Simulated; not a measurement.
# RuTi2S4, a composed functional: a self-consistent calculation at fixed positions

Program: an electronic-structure code (development build), plane waves with its own PAW datasets. The cell is a known structure type with other elements put in, at an estimated volume. It was generated, and needn't be a real material.

## Input

Lengths are in Å, energies in eV and positions fractional. Keys for the starting density, mixing and convergence are left out.

```yaml
crystal:
  lattice:
    - [0.0, 3.47959862, 0.0]
    - [6.02678301, 0.0, 0.0]
    - [-3.00283175, 1.73979981, -6.04803342]
  atoms:
    - { symbol: Ru, position: [0.0, 0.0, 0.0] }
    - { symbol: Ti, position: [0.25, 0.75, 0.5] }
    - { symbol: Ti, position: [0.75, 0.25, 0.5] }
    - { symbol: S, position: [0.375, 0.95833, 0.25] }
    - { symbol: S, position: [0.625, 0.04167, 0.75] }
    - { symbol: S, position: [0.875, 0.45833, 0.25] }
    - { symbol: S, position: [0.125, 0.54167, 0.75] }
kpoints:
  mp_grid: { grid: [5, 4, 3], shift: [0.5, 0.5, 0.5] }
magnetization:
  spin_polarized: false
scf:
  occupations: { method: fermi_dirac }
  lower_state_search: "off"
hamiltonian:
  pseudopotentials: { kind: paw }
  xc: { exchange: rpw86, correlation: pbe }
basis:
  ecutwfc: 420
```

## Result

- Free energy: -14635.4395 eV per cell, -2090.7771 eV per atom (its zero depends on the PAW datasets)
- Energy extrapolated to zero smearing: -14635.3581 eV per cell
- Valence electrons: 64
- k-points at the start of the run: 30
- Spin: not polarised

Electrons near each atom are the smooth valence density's integral over a sphere (radii in Å: Ru 1.40, Ti 1.40, S 1.32). The spheres may overlap, only waves up to 11 Å⁻¹ are summed, and the values aren't ionic charges.

| Atom | Electrons |
|---|---|
| Ru 1 | 15.04 |
| Ti 2 | 10.93 |
| Ti 3 | 10.93 |
| S 4 | 5.48 |
| S 5 | 5.48 |
| S 6 | 5.39 |
| S 7 | 5.39 |

Long-wave Fourier components of the smooth valence density, as its integral over the cell times exp(-iG·r), in electrons:

| h k l | d, Å | Re | Im |
|---|---|---|---|
| 0 0 1 | 6.048 | -6.63 | 0.00 |
| 0 1 0 | 5.398 | 13.3 | 0.00 |
| 0 1 -1 | 5.391 | 13.4 | 0.00 |
| 0 1 1 | 3.354 | 10.5 | 0.00 |
| 0 1 -2 | 3.349 | 10.5 | 0.00 |
| 1 0 0 | 3.344 | 10.5 | 0.00 |
| 1 0 1 | 3.344 | 10.5 | 0.00 |
| 0 0 2 | 3.024 | 13.6 | 0.00 |
| 1 1 0 | 3.013 | 19.0 | 0.00 |
| 1 -1 1 | 3.013 | 19.0 | 0.00 |
| 0 2 -1 | 3.013 | 18.9 | 0.00 |
| 0 2 0 | 2.699 | 2.89 | 0.00 |
| 1 -1 0 | 2.698 | -12.0 | 0.00 |
| 1 1 1 | 2.698 | -12.0 | 0.00 |

This state isn't known to be the ground state.
